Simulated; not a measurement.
# Cd2Cu2F8, r2SCAN with spin-orbit coupling: a self-consistent calculation at fixed positions

Program: an electronic-structure code (development build), plane waves with its own PAW datasets. The cell matches entry 4030528 of the Crystallography Open Database, at 0.980 times its volume per atom.

## Input

Lengths are in Å, energies in eV and positions fractional. Keys for the starting density, mixing and convergence are left out.

```yaml
crystal:
  lattice:
    - [0.0, 5.292562, 0.0]
    - [5.292562, 0.0, 0.0]
    - [2.646281, 2.646281, -5.125679]
  atoms:
    - { symbol: Cd, position: [0.25, 0.25, 0.5] }
    - { symbol: Cd, position: [0.75, 0.75, 0.5] }
    - { symbol: Cu, position: [0.5, 0.0, 0.0] }
    - { symbol: Cu, position: [0.0, 0.5, 0.0] }
    - { symbol: F, position: [0.8101, 0.3101, 0.746] }
    - { symbol: F, position: [0.3101, 0.4439, 0.746] }
    - { symbol: F, position: [0.4439, 0.9439, 0.746] }
    - { symbol: F, position: [0.9439, 0.8101, 0.746] }
    - { symbol: F, position: [0.6899, 0.5561, 0.254] }
    - { symbol: F, position: [0.1899, 0.6899, 0.254] }
    - { symbol: F, position: [0.0561, 0.1899, 0.254] }
    - { symbol: F, position: [0.5561, 0.0561, 0.254] }
kpoints:
  mp_grid: { grid: [4, 4, 4], shift: [0.0, 0.0, 0.0] }
magnetization:
  noncollinear: true
  spin_orbit: true
scf:
  occupations: { method: fermi_dirac }
hamiltonian:
  pseudopotentials: { kind: paw_fr }
  xc: r2scan
basis:
  ecutwfc: 500
```

## Result

- Free energy: -36258.8071 eV per cell, -3021.5673 eV per atom (its zero depends on the PAW datasets)
- Energy extrapolated to zero smearing: -36258.6825 eV per cell
- Valence electrons: 134
- k-points at the start of the run: 13
- Spin: spinor wavefunctions, with every site's spin moment under 0.01 μB

Electrons near each atom are the smooth valence density's integral over a sphere (radii in Å: Cd 1.40, Cu 1.40, F 0.96). The spheres may overlap, only waves up to 11 Å⁻¹ are summed, and the values aren't ionic charges.

| Atom | Electrons |
|---|---|
| Cd 1 | 18.59 |
| Cd 2 | 18.59 |
| Cu 3 | 19.04 |
| Cu 4 | 19.04 |
| F 5 | 6.74 |
| F 6 | 6.74 |
| F 7 | 6.74 |
| F 8 | 6.74 |
| F 9 | 6.74 |
| F 10 | 6.74 |
| F 11 | 6.74 |
| F 12 | 6.74 |

Long-wave Fourier components of the smooth valence density, as its integral over the cell times exp(-iG·r), in electrons:

| h k l | d, Å | Re | Im |
|---|---|---|---|
| 0 0 1 | 5.126 | -1.44 | 0.00 |
| 1 1 1 | 3.742 | -9.05 | 0.00 |
| 1 -1 0 | 3.742 | -9.05 | 0.00 |
| 1 1 0 | 3.022 | -55.7 | 0.00 |
| 1 1 2 | 3.022 | -55.7 | 0.00 |
| 1 -1 1 | 3.022 | -55.7 | 0.00 |
| 1 -1 -1 | 3.022 | -55.7 | 0.00 |
| 0 2 1 | 2.646 | 24.6 | 0.00 |
| 2 0 1 | 2.646 | 24.6 | 0.00 |
| 0 0 2 | 2.563 | 10.9 | 0.00 |
| 0 2 0 | 2.351 | 3.69 | 0.00 |
| 0 2 2 | 2.351 | 3.69 | 0.00 |
| 2 0 0 | 2.351 | 3.69 | 0.00 |
| 2 0 2 | 2.351 | 3.69 | 0.00 |

A later search on this cell and these settings reached a state 90 meV per atom lower, so the state above isn't the ground state.
